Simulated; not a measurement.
# TiO3Lu, B3LYP5: a self-consistent calculation at fixed positions

Program: an electronic-structure code (development build), plane waves with its own PAW datasets. The cell is a known structure type with other elements put in, at an estimated volume. It was generated, and needn't be a real material.

## Input

Lengths are in Å, energies in eV and positions fractional. Keys for the starting density, mixing and convergence are left out.

```yaml
crystal:
  lattice:
    - [3.685563, 0.0, 0.0]
    - [0.0, 3.685563, 0.0]
    - [0.0, 0.0, 3.685563]
  atoms:
    - { symbol: Ti, position: [0.5, 0.5, 0.5] }
    - { symbol: O, position: [0.5, 0.5, 0.0] }
    - { symbol: O, position: [0.0, 0.5, 0.5] }
    - { symbol: O, position: [0.5, 0.0, 0.5] }
    - { symbol: Lu, position: [0.0, 0.0, 0.0] }
kpoints:
  mp_grid: { grid: [3, 3, 3], shift: [0, 0, 0] }
magnetization:
  spin_polarized: false
scf:
  occupations: { method: methfessel_paxton, width: 0.1273 }
hamiltonian:
  pseudopotentials: { kind: paw }
  xc: b3lyp5
basis:
  ecutwfc: 420
```

## Result

The hybrid ran on the mesh above. Its free energy and density were then corrected to a 5×5×5 mesh, by adding the change that a BLYP run showed between the two meshes.

- Free energy: -18951.1917 eV per cell, -3790.2383 eV per atom (its zero depends on the PAW datasets)
- Valence electrons: 55
- k-points at the start of the run: 4
- Spin: not polarised

Electrons near each atom are the smooth valence density's integral over a sphere (radii in Å: Ti 1.40, O 0.95, Lu 1.40). The spheres may overlap, only waves up to 11 Å⁻¹ are summed, and the values aren't ionic charges.

| Atom | Electrons |
|---|---|
| Ti 1 | 13.52 |
| O 2 | 5.92 |
| O 3 | 5.92 |
| O 4 | 5.92 |
| Lu 5 | 22.75 |

Long-wave Fourier components of the smooth valence density, as the integral over the cell of the density times exp(-iG·r), in electrons:

| h k l | d, Å | Re | Im |
|---|---|---|---|
| 0 0 1 | 3.686 | 5.56 | 0.00 |
| 0 1 0 | 3.686 | 5.56 | 0.00 |
| 1 0 0 | 3.686 | 5.56 | 0.00 |
| 0 1 1 | 2.606 | 18.1 | 0.00 |
| 0 1 -1 | 2.606 | 18.1 | 0.00 |
| 1 0 1 | 2.606 | 18.1 | 0.00 |
| 1 0 -1 | 2.606 | 18.1 | 0.00 |
| 1 1 0 | 2.606 | 18.1 | 0.00 |
| 1 -1 0 | 2.606 | 18.1 | 0.00 |
| 1 1 1 | 2.128 | 18.2 | 0.00 |
| 1 1 -1 | 2.128 | 18.2 | 0.00 |
| 1 -1 1 | 2.128 | 18.2 | 0.00 |
| 1 -1 -1 | 2.128 | 18.2 | 0.00 |
| 0 0 2 | 1.843 | 24.0 | 0.00 |

This state isn't known to be the ground state.
